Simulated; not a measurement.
# Cu2Mn2S4, r2SCAN: a self-consistent calculation at fixed positions

Program: an electronic-structure code (development build), plane waves with its own PAW datasets. The cell is a known structure type with other elements put in, then strained and with its atoms displaced. It was generated, and needn't be a real material.

## Input

Lengths are in Å, energies in eV and positions fractional. Keys for the starting density, mixing and convergence are left out.

```yaml
crystal:
  lattice:
    - [0.081808, 5.411021, -0.027042]
    - [5.228723, 0.081808, 0.150652]
    - [2.504978, 2.773391, -5.289122]
  atoms:
    - { symbol: Cu, position: [0.027455, 0.991665, 0.018288] }
    - { symbol: Cu, position: [0.731916, 0.238967, 0.501674] }
    - { symbol: Mn, position: [0.544396, 0.499869, 0.972535] }
    - { symbol: Mn, position: [0.23366, 0.768318, 0.492995] }
    - { symbol: S, position: [0.408617, 0.426346, 0.723755] }
    - { symbol: S, position: [0.632946, 0.13908, 0.256326] }
    - { symbol: S, position: [0.869066, 0.833598, 0.761832] }
    - { symbol: S, position: [0.162221, 0.607835, 0.281835] }
kpoints:
  mp_grid: { grid: [4, 4, 4], shift: [0.5, 0.0, 0.5] }
magnetization:
  spin_polarized: true
scf:
  occupations: { method: fermi_dirac }
hamiltonian:
  pseudopotentials: { kind: paw }
  xc: r2scan
basis:
  ecutwfc: 500
```

## Result

- Free energy: -24697.4172 eV per cell, -3087.1771 eV per atom (its zero depends on the PAW datasets)
- Energy extrapolated to zero smearing: -24697.3729 eV per cell
- Valence electrons: 92
- k-points at the start of the run: 32
- Spin: collinear
- Total spin moment of the cell: about 8.0 μB

Electrons near each atom are the smooth valence density's integral over a sphere (radii in Å: Cu 1.40, Mn 1.40, S 1.32). The spheres may overlap, only waves up to 11 Å⁻¹ are summed, and the values aren't ionic charges. The spin moments are the program's own, from other spheres that don't overlap.

| Atom | Electrons | Spin moment, μB |
|---|---|---|
| Cu 1 | 18.32 | -0.07 |
| Cu 2 | 18.76 | -0.09 |
| Mn 3 | 14.72 | 3.46 |
| Mn 4 | 14.86 | 3.29 |
| S 5 | 5.55 | -0.02 |
| S 6 | 5.58 | -0.03 |
| S 7 | 5.71 | -0.02 |
| S 8 | 5.62 | -0.01 |

Long-wave Fourier components of the smooth valence density, as its integral over the cell times exp(-iG·r), in electrons:

| h k l | d, Å | Re | Im |
|---|---|---|---|
| 0 0 1 | 5.344 | -1.83 | -0.14 |
| 1 0 1 | 4.848 | 2.77 | -6.47 |
| 1 0 0 | 4.804 | 2.53 | 5.17 |
| 0 1 0 | 4.800 | 4.49 | -2.18 |
| 0 1 1 | 4.589 | 1.47 | 0.11 |
| 1 1 1 | 3.816 | -0.18 | -9.42 |
| 1 -1 0 | 3.699 | -0.45 | -9.22 |
| 1 1 0 | 3.156 | 51.5 | 8.81 |
| 1 -1 1 | 3.113 | 50.9 | 7.81 |
| 1 1 2 | 3.057 | 46.9 | -11.5 |
| 0 1 -1 | 3.024 | 3.81 | 9.37 |
| 1 0 2 | 2.991 | 4.56 | -1.11 |
| 1 -1 -1 | 2.975 | 47.5 | -13.8 |
| 1 0 -1 | 2.960 | 7.48 | 0.21 |

This state isn't known to be the ground state.
